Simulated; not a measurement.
# Ru2CdGeSe4, PBE: a self-consistent calculation at fixed positions

Program: an electronic-structure code (development build), plane waves with its own PAW datasets. The cell is a known structure type with other elements put in, at an estimated volume. It was generated, and needn't be a real material.

## Input

Lengths are in Å, energies in eV and positions fractional. Keys for the starting density, mixing and convergence are left out.

```yaml
crystal:
  lattice:
    - [-3.825127, 3.825127, 3.229626]
    - [3.825127, -3.825127, 3.229626]
    - [3.825127, 3.825127, -3.229626]
  atoms:
    - { symbol: Ru, position: [0.5, 0.0, 0.5] }
    - { symbol: Ru, position: [0.0, 0.5, 0.5] }
    - { symbol: Cd, position: [0.5, 0.5, 0.0] }
    - { symbol: Ge, position: [0.0, 0.0, 0.0] }
    - { symbol: Se, position: [0.94972, 0.94972, 0.34988] }
    - { symbol: Se, position: [0.05028, 0.40016, 0.0] }
    - { symbol: Se, position: [0.59984, 0.59984, 0.65012] }
    - { symbol: Se, position: [0.40016, 0.05028, 0.0] }
kpoints:
  mp_grid: { grid: [4, 4, 4], shift: [0.5, 0.5, 0.5] }
magnetization:
  spin_polarized: false
scf:
  occupations: { method: fermi_dirac }
  lower_state_search: "off"
hamiltonian:
  pseudopotentials: { kind: paw }
  xc: pbe
total_charge: -1
basis:
  ecutwfc: 420
```

## Result

- Free energy: -46167.1919 eV per cell, -5770.8990 eV per atom (its zero depends on the PAW datasets)
- Energy extrapolated to zero smearing: -46167.0002 eV per cell
- Valence electrons: 131
- k-points at the start of the run: 11
- Spin: not polarised

Electrons near each atom are the smooth valence density's integral over a sphere (radii in Å: Ru 1.40, Cd 1.40, Ge 1.40, Se 1.40). The spheres may overlap, only waves up to 11 Å⁻¹ are summed, and the values aren't ionic charges.

| Atom | Electrons |
|---|---|
| Ru 1 | 14.63 |
| Ru 2 | 14.63 |
| Cd 3 | 18.92 |
| Ge 4 | 13.17 |
| Se 5 | 14.98 |
| Se 6 | 14.98 |
| Se 7 | 14.98 |
| Se 8 | 14.98 |

Long-wave Fourier components of the smooth valence density, as its integral over the cell times exp(-iG·r), in electrons:

| h k l | d, Å | Re | Im |
|---|---|---|---|
| 0 0 1 | 5.410 | 13.9 | 0.00 |
| 1 -1 0 | 5.410 | 13.9 | 0.00 |
| 0 1 0 | 4.935 | -1.28 | 0.00 |
| 0 1 -1 | 4.935 | -1.28 | 0.00 |
| 1 0 0 | 4.935 | -1.28 | 0.00 |
| 1 0 -1 | 4.935 | -1.28 | 0.00 |
| 1 -1 1 | 3.825 | 20.3 | 0.00 |
| 1 -1 -1 | 3.825 | 20.3 | 0.00 |
| 1 1 -1 | 3.230 | 1.30 | 0.00 |
| 0 1 1 | 3.023 | -5.65 | -31.2 |
| 0 1 -2 | 3.023 | -5.65 | -31.2 |
| 1 0 1 | 3.023 | -5.65 | -31.2 |
| 1 0 -2 | 3.023 | -5.65 | -31.2 |
| 1 -2 1 | 3.023 | -5.65 | -31.2 |

This state isn't known to be the ground state.
